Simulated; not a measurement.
# RhMn3N, r2SCAN: a self-consistent calculation at fixed positions

Program: an electronic-structure code (development build), plane waves with its own PAW datasets. The cell is strained, with displaced atoms. It was generated, and needn't be a real material.

## Input

Lengths are in Å, energies in eV and positions fractional. Keys for the starting density, mixing and convergence are left out.

```yaml
crystal:
  lattice:
    - [4.033442, 0.039632, -0.086184]
    - [0.039632, 3.97505, 0.010972]
    - [-0.086184, 0.010972, 3.849558]
  symmetry: { detect: false, time_reversal: true }
  atoms:
    - { symbol: Rh, position: [0.986253, 0.975934, 0.016984], spin: 1.0 }
    - { symbol: Mn, position: [0.972305, 0.492029, 0.458446], spin: 4.5 }
    - { symbol: Mn, position: [0.526553, 0.99139, 0.500754], spin: 4.5 }
    - { symbol: Mn, position: [0.498158, 0.551286, 0.992574], spin: 4.5 }
    - { symbol: "N", position: [0.471395, 0.480229, 0.497411] }
kpoints:
  mp_grid: { grid: [5, 5, 5], shift: [0.0, 0.0, 0.0] }
magnetization:
  spin_polarized: true
  magnetic_field: 2.38
scf:
  occupations: { method: fermi_dirac }
  lower_state_search: standard
hamiltonian:
  pseudopotentials: { kind: paw }
  xc: r2scan
basis:
  ecutwfc: 500
```

## Result

- Free energy: -18514.1299 eV per cell, -3702.8260 eV per atom (its zero depends on the PAW datasets)
- Energy extrapolated to zero smearing: -18514.0914 eV per cell
- Valence electrons: 67
- k-points at the start of the run: 63
- Spin: collinear
- Total spin moment of the cell: about 4.0 μB

Electrons near each atom are the smooth valence density's integral over a sphere (radii in Å: Rh 1.40, Mn 1.40, N 1.02). The spheres may overlap, only waves up to 11 Å⁻¹ are summed, and the values aren't ionic charges. The spin moments are the program's own, from other spheres that don't overlap.

| Atom | Electrons | Spin moment, μB |
|---|---|---|
| Rh 1 | 16.36 | 0.28 |
| Mn 2 | 14.69 | 3.25 |
| Mn 3 | 14.76 | 3.16 |
| Mn 4 | 14.90 | -3.00 |
| N 5 | 5.17 | -0.04 |

Long-wave Fourier components of the smooth valence density, as the integral over the cell of the density times exp(-iG·r), in electrons:

| h k l | d, Å | Re | Im |
|---|---|---|---|
| 1 0 0 | 4.030 | -2.89 | 4.38 |
| 0 1 0 | 3.974 | -2.40 | 5.33 |
| 0 0 1 | 3.847 | -2.59 | -3.89 |
| 1 1 0 | 2.858 | 2.87 | -0.73 |
| 1 0 -1 | 2.845 | 3.13 | 2.16 |
| 1 -1 0 | 2.802 | 3.12 | 3.73 |
| 0 1 1 | 2.773 | 3.17 | 6.13 |
| 0 1 -1 | 2.756 | 3.39 | 3.82 |
| 1 0 1 | 2.724 | 3.94 | -5.93 |
| 1 1 -1 | 2.324 | 30.4 | -2.25 |
| 1 -1 -1 | 2.303 | 30.5 | -0.34 |
| 1 1 1 | 2.266 | 29.3 | 0.97 |
| 1 -1 1 | 2.228 | 28.6 | 2.84 |
| 2 0 0 | 2.015 | 30.5 | 2.24 |

This state isn't known to be the ground state.
